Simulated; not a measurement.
# Cr2Cl8, PBE with on-site exact exchange: a self-consistent calculation at fixed positions

Program: an electronic-structure code (development build), plane waves with its own PAW datasets. The cell is a known structure type with other elements put in, at an estimated volume. It was generated, and needn't be a real material.

## Input

Lengths are in Å, energies in eV and positions fractional. Keys for the starting density, mixing and convergence are left out.

```yaml
crystal:
  lattice:
    - [0.0, 6.69822359, 0.0]
    - [3.8473397, -3.3491118, 4.36265394]
    - [4.18435469, 3.3491118, -4.36265394]
  atoms:
    - { symbol: Cr, position: [0.2168, 0.0, 0.0] }
    - { symbol: Cr, position: [0.7832, 0.0, 0.0] }
    - { symbol: Cl, position: [0.2175, 0.2574, 0.8224] }
    - { symbol: Cl, position: [0.7825, 0.7426, 0.1776] }
    - { symbol: Cl, position: [0.29182, 0.74746, 0.69362] }
    - { symbol: Cl, position: [0.23798, 0.25254, 0.30638] }
    - { symbol: Cl, position: [0.70818, 0.25254, 0.30638] }
    - { symbol: Cl, position: [0.76202, 0.74746, 0.69362] }
    - { symbol: Cl, position: [0.6951, 0.2212, 0.831] }
    - { symbol: Cl, position: [0.3049, 0.7788, 0.169] }
kpoints:
  mp_grid: { grid: [4, 3, 3], shift: [0.0, 0.0, 0.0] }
magnetization:
  spin_polarized: true
scf:
  occupations: { method: fermi_dirac, width: 0.0755 }
hamiltonian:
  pseudopotentials: { kind: paw }
  xc: pbe
  hubbard:
    projectors: all-electron-ortho-atomic
    sites: [{ species: Cr, l: d, exx: { coeff: 0.33 } }]
basis:
  ecutwfc: 420
```

## Result

- Free energy: -15384.7082 eV per cell, -1538.4708 eV per atom (its zero depends on the PAW datasets)
- Energy extrapolated to zero smearing: -15384.6377 eV per cell
- Valence electrons: 84
- k-points at the start of the run: 19
- Spin: collinear
- Total spin moment of the cell: about 4.1 μB

Electrons near each atom are the smooth valence density's integral over a sphere (radii in Å: Cr 1.40, Cl 1.28). The spheres may overlap, only waves up to 11 Å⁻¹ are summed, and the values aren't ionic charges. The spin moments are the program's own, from other spheres that don't overlap.

| Atom | Electrons | Spin moment, μB |
|---|---|---|
| Cr 1 | 13.11 | 2.75 |
| Cr 2 | 13.11 | 2.75 |
| Cl 3 | 6.22 | -0.08 |
| Cl 4 | 6.22 | -0.08 |
| Cl 5 | 6.12 | -0.29 |
| Cl 6 | 6.12 | -0.29 |
| Cl 7 | 6.12 | -0.29 |
| Cl 8 | 6.12 | -0.29 |
| Cl 9 | 6.13 | -0.23 |
| Cl 10 | 6.13 | -0.23 |

Long-wave Fourier components of the smooth valence density, as the integral over the cell of the density times exp(-iG·r), in electrons:

| h k l | d, Å | Re | Im |
|---|---|---|---|
| 0 0 1 | 6.024 | 27.1 | 0.00 |
| 0 1 0 | 5.796 | 25.4 | 0.00 |
| 1 0 0 | 5.313 | 1.35 | 0.00 |
| 1 -1 1 | 5.313 | 1.35 | 0.00 |
| 1 -1 0 | 5.143 | 4.97 | 0.00 |
| 1 0 1 | 5.143 | 4.97 | 0.00 |
| 0 1 -1 | 4.363 | 23.9 | 0.00 |
| 0 1 1 | 4.013 | 20.7 | 0.00 |
| 1 0 -1 | 3.368 | 3.72 | 0.00 |
| 1 -1 2 | 3.368 | 3.72 | 0.00 |
| 2 -1 1 | 3.349 | -17.5 | 0.00 |
| 1 -2 1 | 3.287 | 2.76 | 0.00 |
| 1 1 0 | 3.287 | 2.76 | 0.00 |
| 1 -1 -1 | 3.239 | 5.40 | 0.00 |

This state isn't known to be the ground state.
